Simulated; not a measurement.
# Ru4La2, PBE: a self-consistent calculation at fixed positions

Program: an electronic-structure code (development build), plane waves with its own PAW datasets. The cell is strained, with displaced atoms. It was generated, and needn't be a real material.

## Input

Lengths are in Å, energies in eV and positions fractional. Keys for the starting density, mixing and convergence are left out.

```yaml
crystal:
  lattice:
    - [-0.012984, 4.060905, 3.950197]
    - [3.82459, 0.219705, 3.717508]
    - [3.94075, 3.944376, 0.103545]
  atoms:
    - { symbol: Ru, position: [0.621456, 0.630982, 0.629614] }
    - { symbol: Ru, position: [0.114752, 0.626636, 0.634506] }
    - { symbol: Ru, position: [0.631812, 0.611144, 0.130094] }
    - { symbol: Ru, position: [0.631465, 0.138844, 0.630195] }
    - { symbol: La, position: [0.997519, 0.998186, 0.015255] }
    - { symbol: La, position: [0.263533, 0.227894, 0.25384] }
kpoints:
  mp_grid: { grid: [4, 4, 4], shift: [0.0, 0.0, 0.0] }
magnetization:
  spin_polarized: false
scf:
  occupations: { method: cold, width: 0.0139 }
  lower_state_search: "off"
hamiltonian:
  pseudopotentials: { kind: paw }
  xc: pbe
basis:
  ecutwfc: 420
```

## Result

- Free energy: -36015.3529 eV per cell, -6002.5588 eV per atom (its zero depends on the PAW datasets)
- Energy extrapolated to zero smearing: -36015.3529 eV per cell
- Valence electrons: 86
- k-points at the start of the run: 36
- Spin: not polarised

Electrons near each atom are the smooth valence density's integral over a sphere (radii in Å: Ru 1.40, La 1.40). The spheres may overlap, only waves up to 11 Å⁻¹ are summed, and the values aren't ionic charges.

| Atom | Electrons |
|---|---|
| Ru 1 | 15.18 |
| Ru 2 | 15.18 |
| Ru 3 | 15.20 |
| Ru 4 | 15.22 |
| La 5 | 8.40 |
| La 6 | 8.41 |

Long-wave Fourier components of the smooth valence density, as its integral over the cell times exp(-iG·r), in electrons:

| h k l | d, Å | Re | Im |
|---|---|---|---|
| 1 0 0 | 4.589 | -10.6 | 12.4 |
| 1 1 1 | 4.565 | -12.2 | -10.5 |
| 0 0 1 | 4.402 | -10.4 | 11.2 |
| 0 1 0 | 4.229 | -11.2 | 10.0 |
| 0 1 1 | 3.886 | -0.84 | -1.29 |
| 1 0 1 | 3.880 | -0.10 | 0.20 |
| 1 1 0 | 3.770 | 1.18 | -0.27 |
| 2 1 1 | 2.831 | 6.88 | -2.84 |
| 1 1 2 | 2.786 | 6.66 | -2.02 |
| 1 0 -1 | 2.755 | 6.71 | -0.47 |
| 1 -1 0 | 2.707 | 6.34 | -2.41 |
| 1 2 1 | 2.659 | 6.37 | 3.86 |
| 0 1 -1 | 2.592 | 5.80 | 0.62 |
| 2 1 2 | 2.405 | 13.8 | -13.1 |

This state isn't known to be the ground state.
